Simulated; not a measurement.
# PdRb2Br6, PBE: a self-consistent calculation at fixed positions

Program: an electronic-structure code (development build), plane waves with its own PAW datasets. The cell is a known structure type with other elements put in, then strained and with its atoms displaced. It was generated, and needn't be a real material.

## Input

Lengths are in Å, energies in eV and positions fractional. Keys for the starting density, mixing and convergence are left out.

```yaml
crystal:
  lattice:
    - [0.028784, 5.076215, 5.235455]
    - [5.434654, -0.014373, 5.278613]
    - [5.341902, 5.02662, 0.078379]
  atoms:
    - { symbol: Pd, position: [0.01653, 0.02106, 0.969506] }
    - { symbol: Rb, position: [0.234821, 0.257789, 0.238251] }
    - { symbol: Rb, position: [0.741654, 0.755929, 0.735813] }
    - { symbol: Br, position: [0.755901, 0.240063, 0.245403] }
    - { symbol: Br, position: [0.241286, 0.759185, 0.220053] }
    - { symbol: Br, position: [0.235253, 0.766902, 0.755471] }
    - { symbol: Br, position: [0.753109, 0.228295, 0.772966] }
    - { symbol: Br, position: [0.241028, 0.246796, 0.742581] }
    - { symbol: Br, position: [0.75524, 0.748581, 0.242421] }
kpoints:
  mp_grid: { grid: [3, 3, 3], shift: [0.5, 0.5, 0.0] }
magnetization:
  spin_polarized: false
scf:
  occupations: { method: fermi_dirac }
  lower_state_search: "off"
hamiltonian:
  pseudopotentials: { kind: paw }
  xc: pbe
basis:
  ecutwfc: 420
```

## Result

- Free energy: -30214.8775 eV per cell, -3357.2086 eV per atom (its zero depends on the PAW datasets)
- Energy extrapolated to zero smearing: -30214.8511 eV per cell
- Valence electrons: 78
- k-points at the start of the run: 14
- Spin: not polarised

Electrons near each atom are the smooth valence density's integral over a sphere (radii in Å: Pd 1.40, Rb 1.40, Br 1.40). The spheres may overlap, only waves up to 11 Å⁻¹ are summed, and the values aren't ionic charges.

| Atom | Electrons |
|---|---|
| Pd 1 | 17.39 |
| Rb 2 | 7.44 |
| Rb 3 | 7.44 |
| Br 4 | 6.00 |
| Br 5 | 6.09 |
| Br 6 | 6.03 |
| Br 7 | 6.13 |
| Br 8 | 6.12 |
| Br 9 | 5.97 |

Long-wave Fourier components of the smooth valence density, as its integral over the cell times exp(-iG·r), in electrons:

| h k l | d, Å | Re | Im |
|---|---|---|---|
| 0 1 0 | 6.073 | 17.8 | -2.01 |
| 1 1 1 | 6.052 | 18.1 | -0.55 |
| 1 0 0 | 6.012 | 17.7 | -1.51 |
| 0 0 1 | 5.935 | 17.6 | 2.94 |
| 0 1 1 | 5.372 | 12.5 | 1.97 |
| 1 1 0 | 5.217 | 11.9 | -3.63 |
| 1 0 1 | 5.058 | 12.5 | -0.24 |
| 1 2 1 | 3.787 | 15.6 | -1.27 |
| 1 -1 0 | 3.706 | 15.7 | 1.36 |
| 1 0 -1 | 3.700 | 15.0 | -3.95 |
| 1 1 2 | 3.660 | 15.5 | 4.08 |
| 2 1 1 | 3.644 | 15.3 | -1.21 |
| 0 1 -1 | 3.619 | 14.9 | -5.47 |
| 0 2 1 | 3.242 | 11.3 | -0.81 |

This state isn't known to be the ground state.
